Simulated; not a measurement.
# Sn4Hf4Pd4, PBE: a self-consistent calculation at fixed positions

Program: an electronic-structure code (development build), plane waves with its own PAW datasets. The cell is strained, with displaced atoms. It was generated, and needn't be a real material.

## Input

Lengths are in Å, energies in eV and positions fractional. Keys for the starting density, mixing and convergence are left out.

```yaml
crystal:
  lattice:
    - [-3.15276, 3.202153, 6.402295]
    - [3.021157, -3.081395, 6.276115]
    - [3.136619, 3.191435, -0.002711]
  atoms:
    - { symbol: Sn, position: [0.283052, 0.221956, 0.95445] }
    - { symbol: Sn, position: [0.217239, 0.769288, 0.464621] }
    - { symbol: Sn, position: [0.770386, 0.229405, 0.515282] }
    - { symbol: Sn, position: [0.742008, 0.762022, 0.992934] }
    - { symbol: Hf, position: [0.034861, 0.003777, 0.985945] }
    - { symbol: Hf, position: [0.997022, 0.507054, 0.491687] }
    - { symbol: Hf, position: [0.485674, 0.00373, 0.486948] }
    - { symbol: Hf, position: [0.449541, 0.514605, 0.009315] }
    - { symbol: Pd, position: [0.06247, 0.160708, 0.48336] }
    - { symbol: Pd, position: [0.114478, 0.655796, 0.008902] }
    - { symbol: Pd, position: [0.621752, 0.127391, 0.052801] }
    - { symbol: Pd, position: [0.636763, 0.612252, 0.523703] }
kpoints:
  mp_grid: { grid: [3, 3, 4], shift: [0.5, 0.5, 0.5] }
magnetization:
  spin_polarized: false
scf:
  occupations: { method: fermi_dirac }
  lower_state_search: "off"
hamiltonian:
  pseudopotentials: { kind: paw }
  xc: pbe
basis:
  ecutwfc: 420
```

## Result

- Free energy: -114876.6268 eV per cell, -9573.0522 eV per atom (its zero depends on the PAW datasets)
- Energy extrapolated to zero smearing: -114876.5795 eV per cell
- Valence electrons: 232
- k-points at the start of the run: 18
- Spin: not polarised

Electrons near each atom are the smooth valence density's integral over a sphere (radii in Å: Sn 1.40, Hf 1.40, Pd 1.40). The spheres may overlap, only waves up to 11 Å⁻¹ are summed, and the values aren't ionic charges.

| Atom | Electrons |
|---|---|
| Sn 1 | 12.54 |
| Sn 2 | 12.61 |
| Sn 3 | 12.78 |
| Sn 4 | 12.43 |
| Hf 5 | 24.15 |
| Hf 6 | 23.99 |
| Hf 7 | 23.95 |
| Hf 8 | 23.94 |
| Pd 9 | 18.06 |
| Pd 10 | 17.85 |
| Pd 11 | 17.68 |
| Pd 12 | 17.50 |

Long-wave Fourier components of the smooth valence density, as the integral over the cell of the density times exp(-iG·r), in electrons:

| h k l | d, Å | Re | Im |
|---|---|---|---|
| 1 0 0 | 7.330 | 6.65 | -7.07 |
| 0 1 0 | 7.137 | 4.86 | 0.86 |
| 1 1 0 | 6.337 | 3.58 | 0.45 |
| 0 0 1 | 4.474 | -0.73 | -5.03 |
| 1 -1 0 | 4.403 | -4.28 | -0.85 |
| 2 1 0 | 3.852 | 15.4 | -21.2 |
| 1 0 1 | 3.842 | -8.42 | -11.5 |
| 0 1 -1 | 3.817 | 4.09 | 8.66 |
| 1 0 -1 | 3.796 | -7.62 | -16.4 |
| 1 2 0 | 3.768 | -5.09 | -5.21 |
| 0 1 1 | 3.765 | 4.92 | 4.07 |
| 2 0 0 | 3.665 | 45.5 | -40.2 |
| 1 1 -1 | 3.658 | 31.9 | 53.6 |
| 1 1 1 | 3.652 | 44.8 | 50.7 |

This state isn't known to be the ground state.
